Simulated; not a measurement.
# Mn2Sb2S4Br2, a composed functional: a self-consistent calculation at fixed positions

Program: an electronic-structure code (development build), plane waves with its own PAW datasets. The cell is a slab in vacuum. It was generated, and needn't be a real material.

## Input

Lengths are in Å, energies in eV and positions fractional. Keys for the starting density, mixing and convergence are left out.

```yaml
crystal:
  lattice:
    - [3.988382, 0.0, 0.0]
    - [-1.943291, 6.401254, 0.0]
    - [0.0, 0.0, 19.660048]
  atoms:
    - { symbol: Mn, position: [0.000468, 0.004564, 0.303993] }
    - { symbol: Sb, position: [0.30915, 0.595353, 0.457539] }
    - { symbol: Sb, position: [0.700546, 0.419644, 0.151914] }
    - { symbol: S, position: [0.910959, 0.866045, 0.432313] }
    - { symbol: S, position: [0.081057, 0.154567, 0.181472] }
    - { symbol: Br, position: [0.353406, 0.738808, 0.272697] }
    - { symbol: Br, position: [0.636504, 0.276504, 0.339023] }
    - { symbol: S, position: [0.34718, 0.714889, 0.083383] }
    - { symbol: S, position: [0.641899, 0.287193, 0.035067] }
    - { symbol: Mn, position: [0.005309, 0.00041, 0.060571] }
kpoints:
  mp_grid: { grid: [5, 3, 1], shift: [0.0, 0.5, 0.0] }
magnetization:
  spin_polarized: false
scf:
  occupations: { method: fermi_dirac }
  lower_state_search: "off"
hamiltonian:
  pseudopotentials: { kind: paw }
  xc: { exchange: pbe, correlation: lda }
basis:
  ecutwfc: 420
```

## Result

- Free energy: -30256.4354 eV per cell, -3025.6435 eV per atom (its zero depends on the PAW datasets)
- Energy extrapolated to zero smearing: -30256.1060 eV per cell
- Valence electrons: 98
- k-points at the start of the run: 8
- Spin: not polarised

Electrons near each atom are the smooth valence density's integral over a sphere (radii in Å: Mn 1.40, Sb 1.40, S 1.32, Br 1.40). The spheres may overlap, only waves up to 11 Å⁻¹ are summed, and the values aren't ionic charges.

| Atom | Electrons |
|---|---|
| Mn 1 | 13.96 |
| Sb 2 | 12.83 |
| Sb 3 | 12.89 |
| S 4 | 5.14 |
| S 5 | 5.26 |
| Br 6 | 6.05 |
| Br 7 | 6.04 |
| S 8 | 5.10 |
| S 9 | 5.20 |
| Mn 10 | 13.82 |

Long-wave Fourier components of the smooth valence density, as its integral over the cell times exp(-iG·r), in electrons:

| h k l | d, Å | Re | Im |
|---|---|---|---|
| 0 0 1 | 19.660 | 6.49 | -60.0 |
| 0 0 2 | 9.830 | 5.48 | -6.58 |
| 0 0 3 | 6.553 | 1.69 | -25.1 |
| 0 1 0 | 6.401 | 7.68 | 0.39 |
| 0 1 1 | 6.087 | 4.85 | -21.5 |
| 0 1 -1 | 6.087 | 11.6 | -6.02 |
| 0 1 2 | 5.364 | -15.4 | 13.1 |
| 0 1 -2 | 5.364 | 2.71 | 3.50 |
| 0 0 4 | 4.915 | 0.24 | -12.8 |
| 0 1 3 | 4.579 | 30.9 | 0.82 |
| 0 1 -3 | 4.579 | 23.0 | -7.05 |
| 0 0 5 | 3.932 | -18.1 | -14.9 |
| 0 1 4 | 3.898 | 2.65 | -21.4 |
| 0 1 -4 | 3.898 | 8.08 | 38.9 |

This state isn't known to be the ground state.
